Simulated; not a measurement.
# Se4Rh2, PBE: a self-consistent calculation at fixed positions

Program: an electronic-structure code (development build), plane waves with its own PAW datasets. The cell is a crystal's, with a point defect. It was generated, and needn't be a real material.

## Input

Lengths are in Å, energies in eV and positions fractional. Keys for the starting density, mixing and convergence are left out.

```yaml
crystal:
  lattice:
    - [0.059811, 3.680924, 0.07328]
    - [6.143195, -1.739513, 0.011105]
    - [2.948037, -0.062103, -5.651031]
  atoms:
    - { symbol: Se, position: [0.0915, 0.188059, 0.617357] }
    - { symbol: Se, position: [0.89477, 0.785292, 0.431751] }
    - { symbol: Se, position: [0.522591, 0.232243, 0.061795] }
    - { symbol: Se, position: [0.356403, 0.724161, 0.98224] }
    - { symbol: Rh, position: [0.778025, 0.528903, 0.264179] }
    - { symbol: Rh, position: [0.335685, 0.528859, 0.694422] }
kpoints:
  mp_grid: { grid: [5, 4, 3], shift: [0.0, 0.0, 0.0] }
magnetization:
  spin_polarized: false
scf:
  occupations: { method: tetrahedron }
  lower_state_search: "off"
hamiltonian:
  pseudopotentials: { kind: paw }
  xc: pbe
total_charge: -2
basis:
  ecutwfc: 420
```

## Result

- Free energy: -34660.2090 eV per cell, -5776.7015 eV per atom (its zero depends on the PAW datasets)
- Valence electrons: 100
- k-points at the start of the run: 31
- Spin: not polarised

Electrons near each atom are the smooth valence density's integral over a sphere (radii in Å: Se 1.40, Rh 1.40). The spheres may overlap, only waves up to 11 Å⁻¹ are summed, and the values aren't ionic charges.

| Atom | Electrons |
|---|---|
| Se 1 | 15.14 |
| Se 2 | 15.38 |
| Se 3 | 15.10 |
| Se 4 | 15.17 |
| Rh 5 | 16.50 |
| Rh 6 | 16.52 |

Long-wave Fourier components of the smooth valence density, as its integral over the cell times exp(-iG·r), in electrons:

| h k l | d, Å | Re | Im |
|---|---|---|---|
| 0 0 1 | 5.670 | -2.52 | -0.98 |
| 0 1 0 | 5.491 | -21.0 | 5.75 |
| 0 1 1 | 5.349 | 6.36 | -0.88 |
| 1 0 0 | 3.537 | -3.85 | -5.30 |
| 1 -1 0 | 3.439 | 12.1 | -4.22 |
| 0 1 -1 | 3.269 | -7.63 | -4.35 |
| 1 -1 -1 | 3.207 | 7.15 | -9.15 |
| 0 1 2 | 3.179 | -7.56 | 6.94 |
| 1 0 1 | 3.161 | -1.94 | -7.95 |
| 0 2 1 | 3.084 | -3.48 | -1.35 |
| 1 0 -1 | 2.864 | -55.0 | -5.14 |
| 0 0 2 | 2.835 | 7.70 | -12.4 |
| 1 1 1 | 2.747 | 11.4 | 13.0 |
| 0 2 0 | 2.745 | -17.8 | -15.5 |

This state isn't known to be the ground state.
